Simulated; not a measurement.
# Ba2Cu3Br2O4, PBE +U: a self-consistent calculation at fixed positions

Program: an electronic-structure code (development build), plane waves with its own PAW datasets. The cell is strained, with displaced atoms. It was generated, and needn't be a real material.

## Input

Lengths are in Å, energies in eV and positions fractional. Keys for the starting density, mixing and convergence are left out.

```yaml
crystal:
  lattice:
    - [0.006551, 5.657506, -0.009007]
    - [5.608467, 0.006551, -0.025834]
    - [2.841455, 2.843863, -7.457322]
  atoms:
    - { symbol: Ba, position: [0.3703, 0.36364, 0.274302] }
    - { symbol: Ba, position: [0.617689, 0.628845, 0.73985] }
    - { symbol: Cu, position: [0.503239, 0.994273, 0.000472] }
    - { symbol: Cu, position: [0.993905, 0.507537, 0.005581] }
    - { symbol: Cu, position: [0.992237, 0.001303, 0.004077] }
    - { symbol: Br, position: [0.755537, 0.251244, 0.496835] }
    - { symbol: Br, position: [0.250393, 0.749544, 0.489682] }
    - { symbol: O, position: [0.244017, 0.262422, 0.993896] }
    - { symbol: O, position: [0.250119, 0.750808, 0.001151] }
    - { symbol: O, position: [0.749807, 0.734097, 0.008747] }
    - { symbol: O, position: [0.744687, 0.254351, 0.998858] }
kpoints:
  mp_grid: { grid: [4, 4, 3], shift: [0.5, 0.0, 0.0] }
magnetization:
  spin_polarized: true
scf:
  occupations: { method: fermi_dirac }
hamiltonian:
  pseudopotentials: { kind: paw }
  xc: pbe
  hubbard:
    projectors: all-electron-ortho-atomic
    sites: [{ species: Cu, l: d, u: 7.7, j: 0.76 }]
basis:
  ecutwfc: 420
```

## Result

- Free energy: -39612.8309 eV per cell, -3601.1664 eV per atom (its zero depends on the PAW datasets)
- Energy extrapolated to zero smearing: -39612.8219 eV per cell
- Valence electrons: 115
- k-points at the start of the run: 24
- Spin: collinear
- Total spin moment of the cell: about 1.0 μB

Electrons near each atom are the smooth valence density's integral over a sphere (radii in Å: Ba 1.40, Cu 1.40, Br 1.40, O 0.95). The spheres may overlap, only waves up to 11 Å⁻¹ are summed, and the values aren't ionic charges. The spin moments are the program's own, from other spheres that don't overlap.

| Atom | Electrons | Spin moment, μB |
|---|---|---|
| Ba 1 | 7.35 | 0.00 |
| Ba 2 | 7.34 | 0.01 |
| Cu 3 | 18.67 | -0.51 |
| Cu 4 | 18.95 | 0.55 |
| Cu 5 | 18.72 | 0.61 |
| Br 6 | 6.12 | 0.00 |
| Br 7 | 6.12 | 0.00 |
| O 8 | 5.62 | 0.07 |
| O 9 | 5.64 | 0.08 |
| O 10 | 5.66 | 0.06 |
| O 11 | 5.63 | 0.08 |

Long-wave Fourier components of the smooth valence density, as its integral over the cell times exp(-iG·r), in electrons:

| h k l | d, Å | Re | Im |
|---|---|---|---|
| 0 0 1 | 7.440 | 63.1 | -1.69 |
| 1 0 1 | 5.294 | 8.81 | 0.89 |
| 1 0 0 | 5.283 | 7.71 | 1.46 |
| 0 1 1 | 5.264 | 8.07 | 1.57 |
| 0 1 0 | 5.232 | 6.97 | 1.05 |
| 1 1 1 | 3.987 | -14.3 | 0.50 |
| 1 -1 0 | 3.978 | -14.3 | 0.49 |
| 1 0 2 | 3.735 | 25.1 | -0.50 |
| 0 1 2 | 3.732 | 23.2 | 0.83 |
| 1 0 -1 | 3.724 | 22.6 | 3.17 |
| 0 0 2 | 3.720 | 65.7 | -0.63 |
| 0 1 -1 | 3.699 | 21.6 | 1.57 |
| 1 1 2 | 3.527 | -9.36 | 1.30 |
| 1 -1 -1 | 3.514 | -8.23 | -0.38 |

This state isn't known to be the ground state.
